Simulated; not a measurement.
# TbBi2O4Cl, PBEsol +U: a self-consistent calculation at fixed positions

Program: an electronic-structure code (development build), plane waves with its own PAW datasets. The cell is a known structure type with other elements put in, then strained and with its atoms displaced. It was generated, and needn't be a real material.

## Input

Lengths are in Å, energies in eV and positions fractional. Keys for the starting density, mixing and convergence are left out.

```yaml
crystal:
  lattice:
    - [3.887442, 0.000265, 0.003788]
    - [0.000265, 3.902619, -0.00509]
    - [0.008713, -0.011707, 8.991865]
  atoms:
    - { symbol: Tb, position: [0.006038, 0.001988, 0.993597], spin: 7.8 }
    - { symbol: Bi, position: [0.513105, 0.494526, 0.70212] }
    - { symbol: Bi, position: [0.505917, 0.514488, 0.290865] }
    - { symbol: O, position: [0.475629, 0.001818, 0.84796] }
    - { symbol: O, position: [0.99869, 0.514449, 0.832699] }
    - { symbol: O, position: [0.488358, 0.012719, 0.165612] }
    - { symbol: O, position: [0.987027, 0.489081, 0.1806] }
    - { symbol: Cl, position: [0.013637, 0.028992, 0.498366] }
kpoints:
  mp_grid: { grid: [5, 5, 2], shift: [0.0, 0.0, 0.5] }
magnetization:
  spin_polarized: true
  magnetic_field: 25.53
scf:
  occupations: { method: methfessel_paxton, width: 0.0123 }
hamiltonian:
  pseudopotentials: { kind: paw }
  xc: pbesol
  hubbard:
    projectors: all-electron-ortho-atomic
    sites:
      - { species: Tb, l: f, u_eff: 3.21 }
      - { species: O, l: p, u_eff: 4.5 }
basis:
  ecutwfc: 420
```

## Result

- Free energy: -37623.2840 eV per cell, -4702.9105 eV per atom (its zero depends on the PAW datasets)
- Energy extrapolated to zero smearing: -37623.2840 eV per cell
- Valence electrons: 80
- k-points at the start of the run: 25
- Spin: collinear
- Total spin moment of the cell: about 6.0 μB

Electrons near each atom are the smooth valence density's integral over a sphere (radii in Å: Tb 1.40, Bi 1.40, O 0.95, Cl 1.28). The spheres may overlap, only waves up to 11 Å⁻¹ are summed, and the values aren't ionic charges. The spin moments are the program's own, from other spheres that don't overlap.

| Atom | Electrons | Spin moment, μB |
|---|---|---|
| Tb 1 | 16.59 | 5.87 |
| Bi 2 | 12.58 | 0.00 |
| Bi 3 | 12.74 | 0.00 |
| O 4 | 5.70 | 0.00 |
| O 5 | 5.70 | 0.00 |
| O 6 | 5.70 | 0.00 |
| O 7 | 5.72 | 0.00 |
| Cl 8 | 6.16 | 0.00 |

Long-wave Fourier components of the smooth valence density, as its integral over the cell times exp(-iG·r), in electrons:

| h k l | d, Å | Re | Im |
|---|---|---|---|
| 0 0 1 | 8.992 | 15.3 | -0.07 |
| 0 0 2 | 4.496 | -9.19 | 1.41 |
| 0 1 0 | 3.903 | -1.19 | -0.83 |
| 1 0 0 | 3.887 | -1.11 | -0.47 |
| 0 1 -1 | 3.583 | 14.6 | -0.21 |
| 0 1 1 | 3.577 | 14.8 | 0.90 |
| 1 0 1 | 3.571 | 13.2 | -0.12 |
| 1 0 -1 | 3.566 | 12.7 | -1.55 |
| 0 0 3 | 2.997 | 1.55 | 4.34 |
| 0 1 -2 | 2.951 | 30.4 | -2.40 |
| 1 0 2 | 2.943 | 26.9 | 0.33 |
| 0 1 2 | 2.943 | 27.7 | 0.44 |
| 1 0 -2 | 2.938 | 25.1 | -2.96 |
| 1 1 0 | 2.754 | 10.8 | -3.49 |

This state isn't known to be the ground state. An open f shell has many self-consistent states, and a run often ends in a higher one.
